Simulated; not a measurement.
# Ir3Fe, PBEsol: a self-consistent calculation at fixed positions

Program: an electronic-structure code (development build), plane waves with its own PAW datasets. The cell is a known structure type with other elements put in, at an estimated volume. It was generated, and needn't be a real material.

## Input

Lengths are in Å, energies in eV and positions fractional. Keys for the starting density, mixing and convergence are left out.

```yaml
crystal:
  lattice:
    - [3.868912, 0.0, 0.0]
    - [0.0, 3.868912, 0.0]
    - [0.0, 0.0, 3.868912]
  atoms:
    - { symbol: Ir, position: [0.0, 0.5, 0.5] }
    - { symbol: Ir, position: [0.5, 0.0, 0.5] }
    - { symbol: Ir, position: [0.5, 0.5, 0.0] }
    - { symbol: Fe, position: [0.0, 0.0, 0.0] }
kpoints:
  mp_grid: { grid: [5, 5, 5], shift: [0.0, 0.0, 0.0] }
magnetization:
  spin_polarized: false
scf:
  occupations: { method: cold, width: 0.033 }
  lower_state_search: "off"
hamiltonian:
  pseudopotentials: { kind: paw }
  xc: pbesol
basis:
  ecutwfc: 420
```

## Result

- Free energy: -39845.6012 eV per cell, -9961.4003 eV per atom (its zero depends on the PAW datasets)
- Energy extrapolated to zero smearing: -39845.6011 eV per cell
- Valence electrons: 67
- k-points at the start of the run: 10
- Spin: not polarised

Electrons near each atom are the smooth valence density's integral over a sphere (radii in Å: Ir 1.40, Fe 1.40). The spheres may overlap, only waves up to 11 Å⁻¹ are summed, and the values aren't ionic charges.

| Atom | Electrons |
|---|---|
| Ir 1 | 16.02 |
| Ir 2 | 16.02 |
| Ir 3 | 16.02 |
| Fe 4 | 15.78 |

Long-wave Fourier components of the smooth valence density, as its integral over the cell times exp(-iG·r), in electrons:

| h k l | d, Å | Re | Im |
|---|---|---|---|
| 0 0 1 | 3.869 | 0.79 | 0.00 |
| 0 1 0 | 3.869 | 0.79 | 0.00 |
| 1 0 0 | 3.869 | 0.79 | 0.00 |
| 0 1 1 | 2.736 | 1.81 | 0.00 |
| 0 1 -1 | 2.736 | 1.81 | 0.00 |
| 1 0 1 | 2.736 | 1.81 | 0.00 |
| 1 0 -1 | 2.736 | 1.81 | 0.00 |
| 1 1 0 | 2.736 | 1.81 | 0.00 |
| 1 -1 0 | 2.736 | 1.81 | 0.00 |
| 1 1 1 | 2.234 | 29.6 | 0.00 |
| 1 1 -1 | 2.234 | 29.6 | 0.00 |
| 1 -1 1 | 2.234 | 29.6 | 0.00 |
| 1 -1 -1 | 2.234 | 29.6 | 0.00 |
| 0 0 2 | 1.935 | 24.0 | 0.00 |

This state isn't known to be the ground state.
